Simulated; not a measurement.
# Ag4Fe4S8, BLYP: a self-consistent calculation at fixed positions

Program: an electronic-structure code (development build), plane waves with its own PAW datasets. The cell is a slab in vacuum. It was generated, and needn't be a real material.

## Input

Lengths are in Å, energies in eV and positions fractional. Keys for the starting density, mixing and convergence are left out.

```yaml
crystal:
  lattice:
    - [5.560121, 0.0, 0.0]
    - [-0.008858, 5.532864, 0.0]
    - [0.0, 0.0, 26.69034561]
  atoms:
    - { symbol: Ag, position: [0.151713, 0.152406, 0.36858312] }
    - { symbol: Ag, position: [0.624146, 0.619654, 0.57575938] }
    - { symbol: Ag, position: [0.160978, 0.652739, 0.47396162] }
    - { symbol: Ag, position: [0.583482, 0.10744, 0.68153279] }
    - { symbol: Fe, position: [0.665806, 0.665332, 0.36781153] }
    - { symbol: Fe, position: [0.119709, 0.126756, 0.57346664] }
    - { symbol: Fe, position: [0.647235, 0.141367, 0.4766804] }
    - { symbol: Fe, position: [0.086332, 0.604465, 0.67522795] }
    - { symbol: S, position: [0.434732, 0.452267, 0.31846721] }
    - { symbol: S, position: [0.876248, 0.910652, 0.52428864] }
    - { symbol: S, position: [0.876387, 0.407041, 0.41712167] }
    - { symbol: S, position: [0.305695, 0.878163, 0.62705772] }
    - { symbol: S, position: [0.923975, 0.882522, 0.31876036] }
    - { symbol: S, position: [0.376958, 0.339246, 0.52971253] }
    - { symbol: S, position: [0.44126, 0.927202, 0.41918734] }
    - { symbol: S, position: [0.893986, 0.330805, 0.62708127] }
kpoints:
  mp_grid: { grid: [3, 3, 1], shift: [0.5, 0.5, 0.0] }
magnetization:
  spin_polarized: false
scf:
  occupations: { method: fermi_dirac }
  lower_state_search: "off"
hamiltonian:
  pseudopotentials: { kind: paw }
  xc: blyp
efield:
  axis: 3
  dipole_correction: true
basis:
  ecutwfc: 420
```

## Result

- Free energy: -55626.8655 eV per cell, -3476.6791 eV per atom (its zero depends on the PAW datasets)
- Energy extrapolated to zero smearing: -55626.4697 eV per cell
- Valence electrons: 188
- k-points at the start of the run: 5
- Spin: not polarised

Electrons near each atom are the smooth valence density's integral over a sphere (radii in Å: Ag 1.40, Fe 1.40, S 1.32). The spheres may overlap, only waves up to 11 Å⁻¹ are summed, and the values aren't ionic charges.

| Atom | Electrons |
|---|---|
| Ag 1 | 18.11 |
| Ag 2 | 18.05 |
| Ag 3 | 18.00 |
| Ag 4 | 17.90 |
| Fe 5 | 15.72 |
| Fe 6 | 15.97 |
| Fe 7 | 15.64 |
| Fe 8 | 15.27 |
| S 9 | 5.10 |
| S 10 | 5.44 |
| S 11 | 5.31 |
| S 12 | 5.36 |
| S 13 | 5.14 |
| S 14 | 5.44 |
| S 15 | 5.35 |
| S 16 | 5.39 |

Long-wave Fourier components of the smooth valence density, as its integral over the cell times exp(-iG·r), in electrons:

| h k l | d, Å | Re | Im |
|---|---|---|---|
| 0 0 1 | 26.690 | -139 | 9.91 |
| 0 0 2 | 13.345 | 37.5 | -6.56 |
| 0 0 3 | 8.897 | 32.3 | -4.95 |
| 0 0 4 | 6.673 | -30.9 | 6.98 |
| 1 0 0 | 5.560 | 0.00 | -0.63 |
| 0 1 0 | 5.533 | 3.18 | -0.35 |
| 1 0 1 | 5.443 | -1.92 | -1.67 |
| 1 0 -1 | 5.443 | 0.46 | 4.14 |
| 0 1 1 | 5.418 | 1.39 | 0.52 |
| 0 1 -1 | 5.418 | -4.67 | -1.32 |
| 0 0 5 | 5.338 | -7.46 | 7.00 |
| 1 0 2 | 5.133 | 2.24 | 0.34 |
| 1 0 -2 | 5.133 | -0.06 | -4.16 |
| 0 1 2 | 5.111 | -2.95 | 2.75 |

This state isn't known to be the ground state.
